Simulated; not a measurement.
# ReAg2Cl6, a composed functional: a self-consistent calculation at fixed positions

Program: an electronic-structure code (development build), plane waves with its own PAW datasets. The cell is disordered. It was generated, and needn't be a real material.

## Input

Lengths are in Å, energies in eV and positions fractional. Keys for the starting density, mixing and convergence are left out.

```yaml
crystal:
  lattice:
    - [6.028332, 0.848495, 0.707666]
    - [-0.182594, 5.7542, -0.19456]
    - [0.410497, -0.533366, 6.563739]
  atoms:
    - { symbol: Re, position: [0.85104, 0.368692, 0.627654] }
    - { symbol: Ag, position: [0.624205, 0.053224, 0.985631] }
    - { symbol: Ag, position: [0.824518, 0.551948, 0.131924] }
    - { symbol: Cl, position: [0.117875, 0.076156, 0.887904] }
    - { symbol: Cl, position: [0.798981, 0.861392, 0.533612] }
    - { symbol: Cl, position: [0.23738, 0.343151, 0.270764] }
    - { symbol: Cl, position: [0.278711, 0.731649, 0.088437] }
    - { symbol: Cl, position: [0.421458, 0.157523, 0.56778] }
    - { symbol: Cl, position: [0.260874, 0.621454, 0.679323] }
kpoints:
  mp_grid: { grid: [3, 3, 3], shift: [0.5, 0.5, 0.0] }
magnetization:
  spin_polarized: false
scf:
  occupations: { method: fermi_dirac, width: 0.0801 }
  lower_state_search: "off"
hamiltonian:
  pseudopotentials: { kind: paw }
  xc: { exchange: { rpw86: 0.51, b88: 0.49 }, correlation: lyp }
basis:
  ecutwfc: 420
```

## Result

- Free energy: -32687.8814 eV per cell, -3631.9868 eV per atom (its zero depends on the PAW datasets)
- Energy extrapolated to zero smearing: -32687.7371 eV per cell
- Valence electrons: 95
- k-points at the start of the run: 14
- Spin: not polarised

Electrons near each atom are the smooth valence density's integral over a sphere (radii in Å: Re 1.40, Ag 1.40, Cl 1.28). The spheres may overlap, only waves up to 11 Å⁻¹ are summed, and the values aren't ionic charges.

| Atom | Electrons |
|---|---|
| Re 1 | 12.83 |
| Ag 2 | 17.73 |
| Ag 3 | 17.73 |
| Cl 4 | 6.04 |
| Cl 5 | 6.06 |
| Cl 6 | 6.05 |
| Cl 7 | 6.05 |
| Cl 8 | 6.04 |
| Cl 9 | 6.03 |

Long-wave Fourier components of the smooth valence density, as its integral over the cell times exp(-iG·r), in electrons:

| h k l | d, Å | Re | Im |
|---|---|---|---|
| 0 0 1 | 6.447 | 14.7 | 2.00 |
| 1 0 0 | 5.997 | 3.02 | 18.2 |
| 0 1 0 | 5.676 | -4.40 | -7.21 |
| 1 0 1 | 4.845 | -4.26 | 6.80 |
| 0 1 -1 | 4.580 | 1.24 | -5.87 |
| 1 1 0 | 4.407 | -16.6 | -0.22 |
| 1 0 -1 | 4.045 | -7.73 | 8.45 |
| 0 1 1 | 3.999 | 15.7 | 15.7 |
| 1 -1 0 | 3.887 | -20.8 | -5.54 |
| 1 -1 1 | 3.688 | -18.4 | -8.77 |
| 1 1 1 | 3.683 | -6.09 | 13.6 |
| 1 1 -1 | 3.595 | -3.21 | -9.19 |
| 0 0 2 | 3.224 | 13.8 | -25.3 |
| 1 0 2 | 3.079 | 3.18 | 6.56 |

This state isn't known to be the ground state.
